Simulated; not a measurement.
# F12Sb2Sr, a composed functional: a self-consistent calculation at fixed positions

Program: an electronic-structure code (development build), plane waves with its own PAW datasets. The cell is a known structure type with other elements put in, at an estimated volume, with no exact symmetry. It was generated, and needn't be a real material.

## Input

Lengths are in Å, energies in eV and positions fractional. Keys for the starting density, mixing and convergence are left out.

```yaml
crystal:
  lattice:
    - [4.911155, 0.0, 0.0]
    - [-2.276132, 4.565212, 0.0]
    - [-1.543339, -3.228755, 7.900474]
  atoms:
    - { symbol: F, position: [0.297, 0.864, 0.515] }
    - { symbol: Sb, position: [0.898, 0.617, 0.395] }
    - { symbol: Sb, position: [0.578, 0.264, 0.896] }
    - { symbol: F, position: [0.18, 0.017, 0.771] }
    - { symbol: F, position: [0.797, 0.852, 0.515] }
    - { symbol: F, position: [0.477, 0.5, 0.021] }
    - { symbol: F, position: [0.633, 0.482, 0.771] }
    - { symbol: F, position: [0.679, 0.029, 0.771] }
    - { symbol: F, position: [0.999, 0.382, 0.27] }
    - { symbol: F, position: [0.501, 0.37, 0.27] }
    - { symbol: F, position: [0.522, 0.047, 0.021] }
    - { symbol: F, position: [0.953, 0.835, 0.27] }
    - { symbol: F, position: [0.975, 0.511, 0.021] }
    - { symbol: Sr, position: [0.0, 0.0, 0.0] }
    - { symbol: F, position: [0.843, 0.4, 0.515] }
kpoints:
  mp_grid: { grid: [4, 4, 3], shift: [0.0, 0.0, 0.0] }
magnetization:
  spin_polarized: false
scf:
  occupations: { method: methfessel_paxton, width: 0.0726 }
  lower_state_search: "off"
hamiltonian:
  pseudopotentials: { kind: paw }
  xc: { exchange: r2scan, correlation: pbe }
basis:
  ecutwfc: 500
```

## Result

- Free energy: -26266.9852 eV per cell, -1751.1323 eV per atom (its zero depends on the PAW datasets)
- Energy extrapolated to zero smearing: -26266.9852 eV per cell
- Valence electrons: 124
- k-points at the start of the run: 26
- Spin: not polarised

Electrons near each atom are the smooth valence density's integral over a sphere (radii in Å: F 0.96, Sb 1.40, Sr 1.40). The spheres may overlap, only waves up to 11 Å⁻¹ are summed, and the values aren't ionic charges.

| Atom | Electrons |
|---|---|
| F 1 | 6.97 |
| Sb 2 | 17.78 |
| Sb 3 | 17.59 |
| F 4 | 6.98 |
| F 5 | 6.99 |
| F 6 | 6.98 |
| F 7 | 6.96 |
| F 8 | 6.97 |
| F 9 | 6.98 |
| F 10 | 6.98 |
| F 11 | 6.99 |
| F 12 | 6.98 |
| F 13 | 6.98 |
| Sr 14 | 8.15 |
| F 15 | 6.99 |

Long-wave Fourier components of the smooth valence density, as the integral over the cell of the density times exp(-iG·r), in electrons:

| h k l | d, Å | Re | Im |
|---|---|---|---|
| 0 0 1 | 7.901 | 8.19 | -0.97 |
| 0 1 -1 | 4.501 | -5.06 | -39.6 |
| 1 0 -1 | 4.311 | -16.8 | 15.2 |
| 1 -1 0 | 4.251 | -4.22 | -34.6 |
| 0 1 0 | 4.226 | -5.83 | -4.75 |
| 1 0 0 | 4.139 | 4.47 | 24.0 |
| 0 0 2 | 3.950 | 11.7 | 21.3 |
| 1 -1 1 | 3.799 | 4.19 | -0.54 |
| 1 -1 -1 | 3.690 | 3.45 | 3.31 |
| 0 1 -2 | 3.657 | -5.39 | 15.6 |
| 1 0 -2 | 3.507 | 11.5 | 1.89 |
| 0 1 1 | 3.250 | 10.7 | -3.46 |
| 1 0 1 | 3.245 | -19.2 | -22.1 |
| 1 -1 2 | 2.946 | 4.28 | -0.16 |

This state isn't known to be the ground state.
